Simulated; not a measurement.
# S2AuCu, a composed functional: a self-consistent calculation at fixed positions

Program: an electronic-structure code (development build), plane waves with its own PAW datasets. The cell is a known structure type with other elements put in, then strained and with its atoms displaced. It was generated, and needn't be a real material.

## Input

Lengths are in Å, energies in eV and positions fractional. Keys for the starting density, mixing and convergence are left out.

```yaml
crystal:
  lattice:
    - [3.491587, 0.001304, 0.006351]
    - [-1.744664, 3.135967, -0.013218]
    - [-1.734224, 1.024449, 6.377468]
  atoms:
    - { symbol: S, position: [0.976665, 0.998131, 0.002323] }
    - { symbol: S, position: [0.183366, 0.949432, 0.388086] }
    - { symbol: Au, position: [0.774674, 0.276835, 0.207652] }
    - { symbol: Cu, position: [0.23728, 0.766571, 0.761995], spin: 1.0 }
kpoints:
  mp_grid: { grid: [4, 4, 2], shift: [0, 0, 0] }
magnetization:
  spin_polarized: true
scf:
  occupations: { method: fermi_dirac }
hamiltonian:
  pseudopotentials: { kind: paw }
  xc: { exchange: pbesol, correlation: pbesol, exx: { coeff: 0.331 } }
basis:
  ecutwfc: 420
```

## Result

The hybrid ran on the mesh above. Its free energy and density were then corrected to a 6×6×3 mesh, by adding the change that a PBEsol run showed between the two meshes.

- Free energy: -21442.8545 eV per cell, -5360.7136 eV per atom (its zero depends on the PAW datasets)
- Valence electrons: 50
- k-points at the start of the run: 20
- Spin: collinear, with every site's spin moment under 0.01 μB

Electrons near each atom are the smooth valence density's integral over a sphere (radii in Å: S 1.32, Au 1.40, Cu 1.40). The spheres may overlap, only waves up to 11 Å⁻¹ are summed, and the values aren't ionic charges.

| Atom | Electrons |
|---|---|
| S 1 | 5.58 |
| S 2 | 5.66 |
| Au 3 | 18.37 |
| Cu 4 | 18.31 |

Long-wave Fourier components of the smooth valence density, as its integral over the cell times exp(-iG·r), in electrons:

| h k l | d, Å | Re | Im |
|---|---|---|---|
| 0 0 1 | 6.384 | 6.92 | -1.83 |
| 0 0 2 | 3.192 | -22.0 | -1.21 |
| 0 1 0 | 3.099 | 4.84 | 3.79 |
| 1 0 0 | 3.014 | 6.57 | -5.04 |
| 1 -1 -1 | 3.009 | -2.68 | 5.36 |
| 0 1 1 | 2.975 | -24.6 | -0.61 |
| 1 -1 0 | 2.911 | -22.9 | -4.89 |
| 1 0 -1 | 2.908 | -21.6 | 5.13 |
| 0 1 -1 | 2.631 | 23.2 | -3.94 |
| 1 0 1 | 2.574 | 23.6 | 2.22 |
| 1 -1 -2 | 2.565 | 21.6 | -0.76 |
| 0 1 2 | 2.419 | -5.26 | -2.50 |
| 1 -1 1 | 2.393 | -0.71 | -2.71 |
| 1 0 -2 | 2.387 | -8.52 | 5.02 |

This state isn't known to be the ground state.
